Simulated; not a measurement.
# Ta3F9, PBE: a self-consistent calculation at fixed positions

Program: an electronic-structure code (development build), plane waves with its own PAW datasets. The cell is a slab in vacuum. It was generated, and needn't be a real material.

## Input

Lengths are in Å, energies in eV and positions fractional. Keys for the starting density, mixing and convergence are left out.

```yaml
crystal:
  lattice:
    - [3.852811, 0.0, 0.0]
    - [0.021724, -3.925166, 0.0]
    - [0.0, 0.0, 27.19528427]
  atoms:
    - { symbol: Ta, position: [0.973228, 0.977371, 0.39127548] }
    - { symbol: Ta, position: [0.965915, 0.969522, 0.53159623] }
    - { symbol: Ta, position: [0.934613, 0.97239, 0.67595909] }
    - { symbol: F, position: [0.529785, 0.994891, 0.39081718] }
    - { symbol: F, position: [0.455521, 0.979527, 0.52991833] }
    - { symbol: F, position: [0.426342, 0.971343, 0.67839063] }
    - { symbol: F, position: [0.026599, 0.010385, 0.31785801] }
    - { symbol: F, position: [0.939506, 0.990602, 0.45970134] }
    - { symbol: F, position: [0.97042, 0.998613, 0.60049952] }
    - { symbol: F, position: [0.969239, 0.527363, 0.38975214] }
    - { symbol: F, position: [0.970345, 0.483143, 0.53497881] }
    - { symbol: F, position: [0.913858, 0.469278, 0.68214199] }
kpoints:
  mp_grid: { grid: [5, 5, 1], shift: [0.0, 0.0, 0.0] }
magnetization:
  spin_polarized: false
scf:
  occupations: { method: fermi_dirac }
hamiltonian:
  pseudopotentials: { kind: paw }
  xc: pbe
basis:
  ecutwfc: 420
efield:
  axis: 3
  dipole_correction: true
```

## Result

- Free energy: -37070.2822 eV per cell, -3089.1902 eV per atom (its zero depends on the PAW datasets)
- Energy extrapolated to zero smearing: -37070.1397 eV per cell
- Valence electrons: 102
- k-points at the start of the run: 13
- Spin: not polarised

Electrons near each atom are the smooth valence density's integral over a sphere (radii in Å: Ta 1.40, F 0.96). The spheres may overlap, only waves up to 11 Å⁻¹ are summed, and the values aren't ionic charges.

| Atom | Electrons |
|---|---|
| Ta 1 | 12.86 |
| Ta 2 | 12.40 |
| Ta 3 | 11.86 |
| F 4 | 6.95 |
| F 5 | 6.87 |
| F 6 | 6.85 |
| F 7 | 6.66 |
| F 8 | 6.88 |
| F 9 | 6.83 |
| F 10 | 6.89 |
| F 11 | 6.84 |
| F 12 | 6.81 |

Long-wave Fourier components of the smooth valence density, as its integral over the cell times exp(-iG·r), in electrons:

| h k l | d, Å | Re | Im |
|---|---|---|---|
| 0 0 1 | 27.195 | -73.9 | 8.49 |
| 0 0 2 | 13.598 | 16.5 | -3.21 |
| 0 0 3 | 9.065 | 19.5 | -9.59 |
| 0 0 4 | 6.799 | -13.8 | 10.4 |
| 0 0 5 | 5.439 | -9.25 | 8.84 |
| 0 0 6 | 4.532 | 15.7 | -33.9 |
| 0 1 0 | 3.925 | 43.1 | 5.51 |
| 0 0 7 | 3.885 | -1.25 | 42.7 |
| 0 1 1 | 3.885 | -31.8 | -4.37 |
| 0 1 -1 | 3.885 | -31.2 | -4.43 |
| 1 0 0 | 3.853 | 41.3 | 10.9 |
| 1 0 1 | 3.815 | -32.4 | -8.27 |
| 1 0 -1 | 3.815 | -27.7 | -8.12 |
| 0 1 2 | 3.771 | 7.30 | 2.17 |

This state isn't known to be the ground state.
